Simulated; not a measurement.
# NaCl6YCs2, Hartree-Fock: a self-consistent calculation at fixed positions

Program: an electronic-structure code (development build), plane waves with its own PAW datasets. The cell is a known structure type with other elements put in, then strained and with its atoms displaced. It was generated, and needn't be a real material.

## Input

Lengths are in Å, energies in eV and positions fractional. Keys for the starting density, mixing and convergence are left out.

```yaml
crystal:
  lattice:
    - [0.15145, 5.458233, 5.305789]
    - [5.553171, -0.041967, 5.499207]
    - [5.567596, 5.666074, -0.056392]
  atoms:
    - { symbol: Na, position: [0.513973, 0.4975, 0.509899] }
    - { symbol: Cl, position: [0.753488, 0.261214, 0.241757] }
    - { symbol: Cl, position: [0.24412, 0.75535, 0.249462] }
    - { symbol: Cl, position: [0.240233, 0.791833, 0.748983] }
    - { symbol: Cl, position: [0.741078, 0.24135, 0.754661] }
    - { symbol: Cl, position: [0.270514, 0.23221, 0.71705] }
    - { symbol: Cl, position: [0.741819, 0.745401, 0.265496] }
    - { symbol: "Y", position: [0.967349, 0.981438, 0.017428] }
    - { symbol: Cs, position: [0.255264, 0.254688, 0.22908] }
    - { symbol: Cs, position: [0.752391, 0.745771, 0.731326] }
kpoints:
  mp_grid: { grid: [2, 2, 2], shift: [0, 0, 0] }
magnetization:
  spin_polarized: false
scf:
  occupations: { method: gaussian, width: 0.1275 }
hamiltonian:
  pseudopotentials: { kind: paw }
  xc: hf
basis:
  ecutwfc: 420
```

## Result

The hybrid ran on the mesh above. Its free energy and density were then corrected to a 3×3×3 mesh, by adding the change that a PBE run showed between the two meshes.

- Free energy: -22907.7084 eV per cell, -2290.7708 eV per atom (its zero depends on the PAW datasets)
- Valence electrons: 80
- k-points at the start of the run: 8
- Spin: not polarised

Electrons near each atom are the smooth valence density's integral over a sphere (radii in Å: Na 1.40, Cl 1.28, Y 1.40, Cs 1.40). The spheres may overlap, only waves up to 11 Å⁻¹ are summed, and the values aren't ionic charges.

| Atom | Electrons |
|---|---|
| Na 1 | 8.26 |
| Cl 2 | 6.27 |
| Cl 3 | 6.26 |
| Cl 4 | 6.32 |
| Cl 5 | 6.29 |
| Cl 6 | 6.26 |
| Cl 7 | 6.33 |
| Y 8 | 8.53 |
| Cs 9 | 6.65 |
| Cs 10 | 6.65 |

Long-wave Fourier components of the smooth valence density, as its integral over the cell times exp(-iG·r), in electrons:

| h k l | d, Å | Re | Im |
|---|---|---|---|
| 0 0 1 | 6.451 | -0.82 | -0.46 |
| 0 1 0 | 6.434 | 2.32 | 0.59 |
| 1 1 1 | 6.367 | 2.55 | 2.69 |
| 1 0 0 | 6.136 | -0.55 | 2.34 |
| 1 0 1 | 5.577 | 15.3 | -1.28 |
| 0 1 1 | 5.481 | 15.3 | 1.24 |
| 1 1 0 | 5.425 | 14.7 | 0.88 |
| 0 1 -1 | 3.981 | 12.8 | -1.33 |
| 1 1 2 | 3.971 | 12.5 | 3.20 |
| 1 2 1 | 3.907 | 13.3 | 3.86 |
| 1 -1 0 | 3.850 | 13.1 | -3.53 |
| 1 0 -1 | 3.807 | 12.7 | 2.00 |
| 2 1 1 | 3.802 | 12.1 | -0.53 |
| 1 0 2 | 3.414 | -3.00 | 1.25 |

This state isn't known to be the ground state.
